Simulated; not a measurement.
# F8Cl8Sn8, r2SCAN: a self-consistent calculation at fixed positions

Program: an electronic-structure code (development build), plane waves with its own PAW datasets. The cell is a slab in vacuum. It was generated, and needn't be a real material.

## Input

Lengths are in Å, energies in eV and positions fractional. Keys for the starting density, mixing and convergence are left out.

```yaml
crystal:
  lattice:
    - [4.493981, 0.0, 0.0]
    - [0.403572, -12.086309, 0.0]
    - [0.0, 0.0, 27.19756596]
  atoms:
    - { symbol: F, position: [0.304594, 0.738936, 0.4789555] }
    - { symbol: F, position: [0.224311, 0.984721, 0.68747203] }
    - { symbol: F, position: [0.772998, 0.027189, 0.32696773] }
    - { symbol: F, position: [0.77232, 0.305919, 0.52796456] }
    - { symbol: F, position: [0.29546, 0.250743, 0.47640763] }
    - { symbol: F, position: [0.234725, 0.547107, 0.67310687] }
    - { symbol: F, position: [0.786542, 0.547955, 0.31252797] }
    - { symbol: F, position: [0.759454, 0.806048, 0.51856491] }
    - { symbol: Cl, position: [0.268059, 0.209896, 0.34875619] }
    - { symbol: Cl, position: [0.236835, 0.493032, 0.54910337] }
    - { symbol: Cl, position: [0.771502, 0.773475, 0.38982534] }
    - { symbol: Cl, position: [0.797503, 0.034872, 0.59449475] }
    - { symbol: Cl, position: [0.277145, 0.506409, 0.40439461] }
    - { symbol: Cl, position: [0.28431, 0.780252, 0.60579473] }
    - { symbol: Cl, position: [0.78771, 0.057509, 0.45434188] }
    - { symbol: Cl, position: [0.806412, 0.343676, 0.64941879] }
    - { symbol: Sn, position: [0.244291, 0.968481, 0.36678619] }
    - { symbol: Sn, position: [0.251607, 0.260971, 0.55936309] }
    - { symbol: Sn, position: [0.752374, 0.639568, 0.48171169] }
    - { symbol: Sn, position: [0.788445, 0.90093, 0.67202227] }
    - { symbol: Sn, position: [0.271318, 0.628714, 0.3229728] }
    - { symbol: Sn, position: [0.246857, 0.882832, 0.52185672] }
    - { symbol: Sn, position: [0.736462, 0.265163, 0.43757032] }
    - { symbol: Sn, position: [0.804116, 0.545016, 0.64339471] }
kpoints:
  mp_grid: { grid: [4, 2, 1], shift: [0.0, 0.0, 0.0] }
magnetization:
  spin_polarized: false
scf:
  occupations: { method: fermi_dirac }
  lower_state_search: "off"
hamiltonian:
  pseudopotentials: { kind: paw }
  xc: r2scan
efield:
  axis: 3
  dipole_correction: true
basis:
  ecutwfc: 500
```

## Result

- Free energy: -63469.3615 eV per cell, -2644.5567 eV per atom (its zero depends on the PAW datasets)
- Energy extrapolated to zero smearing: -63469.3615 eV per cell
- Valence electrons: 224
- k-points at the start of the run: 6
- Spin: not polarised

Electrons near each atom are the smooth valence density's integral over a sphere (radii in Å: F 0.96, Cl 1.28, Sn 1.40). The spheres may overlap, only waves up to 11 Å⁻¹ are summed, and the values aren't ionic charges.

| Atom | Electrons |
|---|---|
| F 1 | 6.74 |
| F 2 | 6.66 |
| F 3 | 6.62 |
| F 4 | 6.68 |
| F 5 | 6.71 |
| F 6 | 6.70 |
| F 7 | 6.64 |
| F 8 | 6.72 |
| Cl 9 | 6.10 |
| Cl 10 | 6.16 |
| Cl 11 | 6.16 |
| Cl 12 | 6.16 |
| Cl 13 | 6.15 |
| Cl 14 | 6.19 |
| Cl 15 | 6.20 |
| Cl 16 | 6.21 |
| Sn 17 | 11.72 |
| Sn 18 | 11.81 |
| Sn 19 | 11.81 |
| Sn 20 | 11.81 |
| Sn 21 | 11.77 |
| Sn 22 | 11.97 |
| Sn 23 | 11.87 |
| Sn 24 | 12.00 |

Long-wave Fourier components of the smooth valence density, as the integral over the cell of the density times exp(-iG·r), in electrons:

| h k l | d, Å | Re | Im |
|---|---|---|---|
| 0 0 1 | 27.198 | -167 | 0.40 |
| 0 0 2 | 13.599 | 48.9 | -0.74 |
| 0 1 0 | 12.086 | 0.67 | 16.7 |
| 0 1 1 | 11.045 | -1.98 | -6.95 |
| 0 1 -1 | 11.045 | 0.24 | -7.75 |
| 0 0 3 | 9.066 | 27.7 | 0.57 |
| 0 1 2 | 9.034 | 2.57 | -3.92 |
| 0 1 -2 | 9.034 | -0.80 | -15.0 |
| 0 1 3 | 7.252 | -0.81 | 2.86 |
| 0 1 -3 | 7.252 | 1.10 | 23.5 |
| 0 0 4 | 6.799 | -16.4 | 0.06 |
| 0 2 0 | 6.043 | 3.46 | 0.93 |
| 0 1 4 | 5.926 | -2.87 | 3.86 |
| 0 1 -4 | 5.926 | -0.87 | 0.38 |

This state isn't known to be the ground state.
